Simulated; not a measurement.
# Cm2Cl6, PBE +U: a self-consistent calculation at fixed positions

Program: an electronic-structure code (development build), plane waves with its own PAW datasets. The cell is strained, with displaced atoms. It was generated, and needn't be a real material.

## Input

Lengths are in Å, energies in eV and positions fractional. Keys for the starting density, mixing and convergence are left out.

```yaml
crystal:
  lattice:
    - [3.56809, 6.498446, -0.035848]
    - [-3.58749, 6.509646, -0.185104]
    - [0.084704, -0.072395, 4.279401]
  atoms:
    - { symbol: Cm, position: [0.33814, 0.309603, 0.220479] }
    - { symbol: Cm, position: [0.64617, 0.665402, 0.724252] }
    - { symbol: Cl, position: [0.388168, 0.898439, 0.292713] }
    - { symbol: Cl, position: [0.084161, 0.296619, 0.759825] }
    - { symbol: Cl, position: [0.70406, 0.3733, 0.256568] }
    - { symbol: Cl, position: [0.622261, 0.079228, 0.764047] }
    - { symbol: Cl, position: [0.896451, 0.68221, 0.268815] }
    - { symbol: Cl, position: [0.300353, 0.614245, 0.755066] }
kpoints:
  mp_grid: { grid: [3, 3, 4], shift: [0.5, 0.5, 0.0] }
magnetization:
  spin_polarized: true
scf:
  occupations: { method: fermi_dirac }
hamiltonian:
  pseudopotentials: { kind: paw }
  xc: pbe
  hubbard:
    projectors: all-electron-ortho-atomic
    sites: [{ species: Cm, l: f, u: 4.38, j: 0.55 }]
basis:
  ecutwfc: 420
```

## Result

- Free energy: -38881.8103 eV per cell, -4860.2263 eV per atom (its zero depends on the PAW datasets)
- Energy extrapolated to zero smearing: -38881.8103 eV per cell
- Valence electrons: 78
- k-points at the start of the run: 19
- Spin: collinear
- Total spin moment of the cell: about 14.0 μB

Electrons near each atom are the smooth valence density's integral over a sphere (radii in Å: Cm 1.40, Cl 1.28). The spheres may overlap, only waves up to 11 Å⁻¹ are summed, and the values aren't ionic charges. The spin moments are the program's own, from other spheres that don't overlap.

| Atom | Electrons | Spin moment, μB |
|---|---|---|
| Cm 1 | 15.16 | 6.69 |
| Cm 2 | 15.24 | 6.64 |
| Cl 3 | 6.31 | -0.01 |
| Cl 4 | 6.27 | -0.01 |
| Cl 5 | 6.26 | -0.01 |
| Cl 6 | 6.27 | -0.01 |
| Cl 7 | 6.27 | -0.01 |
| Cl 8 | 6.25 | -0.02 |

Long-wave Fourier components of the smooth valence density, as its integral over the cell times exp(-iG·r), in electrons:

| h k l | d, Å | Re | Im |
|---|---|---|---|
| 1 1 0 | 6.501 | -17.1 | -3.01 |
| 0 1 0 | 6.271 | -15.9 | -0.91 |
| 1 0 0 | 6.261 | -19.3 | 0.16 |
| 0 0 1 | 4.275 | -0.94 | 0.25 |
| 1 2 0 | 3.710 | 14.0 | 3.98 |
| 2 1 0 | 3.703 | 11.4 | 2.33 |
| 1 1 -1 | 3.629 | -11.7 | 2.01 |
| 0 1 -1 | 3.621 | 12.7 | -4.08 |
| 1 -1 0 | 3.576 | 11.8 | 0.40 |
| 1 0 1 | 3.562 | -10.0 | -3.57 |
| 1 1 1 | 3.518 | 11.0 | 7.01 |
| 1 0 -1 | 3.499 | 10.8 | -2.22 |
| 0 1 1 | 3.450 | -12.8 | -5.53 |
| 2 2 0 | 3.251 | -10.2 | -2.32 |

This state isn't known to be the ground state. An open f shell has many self-consistent states, and a run often ends in a higher one.
